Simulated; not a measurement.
# NCa2, r2SCAN0: a self-consistent calculation at fixed positions

Program: an electronic-structure code (development build), plane waves with its own PAW datasets. The cell matches entry 1535922 of the Crystallography Open Database, at 1.004 times its volume per atom.

## Input

Lengths are in Å, energies in eV and positions fractional. Keys for the starting density, mixing and convergence are left out.

```yaml
crystal:
  lattice:
    - [3.557574, 0.0, 0.0]
    - [-1.778787, 3.080951, 0.0]
    - [-1.778787, 1.02698, 6.045773]
  atoms:
    - { symbol: "N", position: [0.0, 0.0, 0.0] }
    - { symbol: Ca, position: [0.2662, 0.7338, 0.7986] }
    - { symbol: Ca, position: [0.7338, 0.2662, 0.2014] }
kpoints:
  mp_grid: { grid: [4, 4, 2], shift: [0, 0, 0] }
magnetization:
  spin_polarized: false
scf:
  occupations: { method: fermi_dirac }
hamiltonian:
  pseudopotentials: { kind: paw }
  xc: r2scan0
basis:
  ecutwfc: 500
```

## Result

The hybrid ran on the mesh above. Its free energy and density were then corrected to a 6×6×3 mesh, by adding the change that an r2SCAN run showed between the two meshes.

- Free energy: -4029.9367 eV per cell, -1343.3122 eV per atom (its zero depends on the PAW datasets)
- Valence electrons: 25
- k-points at the start of the run: 14
- Spin: not polarised

Electrons near each atom are the smooth valence density's integral over a sphere (radii in Å: N 1.02, Ca 1.40). The spheres may overlap, only waves up to 11 Å⁻¹ are summed, and the values aren't ionic charges.

| Atom | Electrons |
|---|---|
| N 1 | 4.85 |
| Ca 2 | 8.60 |
| Ca 3 | 8.60 |

Long-wave Fourier components of the smooth valence density, as its integral over the cell times exp(-iG·r), in electrons:

| h k l | d, Å | Re | Im |
|---|---|---|---|
| 0 0 1 | 6.046 | 9.87 | 0.00 |
| 0 1 0 | 3.037 | 2.57 | 0.00 |
| 1 0 0 | 3.037 | 2.57 | 0.00 |
| 1 -1 -1 | 3.037 | 2.58 | 0.00 |
| 0 0 2 | 3.023 | -5.51 | 0.00 |
| 0 1 1 | 2.917 | -7.27 | 0.00 |
| 1 0 -1 | 2.917 | -7.27 | 0.00 |
| 1 -1 0 | 2.917 | -7.28 | 0.00 |
| 0 1 -1 | 2.548 | 12.0 | 0.00 |
| 1 0 1 | 2.548 | 12.0 | 0.00 |
| 1 -1 -2 | 2.548 | 12.0 | 0.00 |
| 0 1 2 | 2.348 | -1.71 | 0.00 |
| 1 0 -2 | 2.348 | -1.71 | 0.00 |
| 1 -1 1 | 2.348 | -1.70 | 0.00 |

This state isn't known to be the ground state.
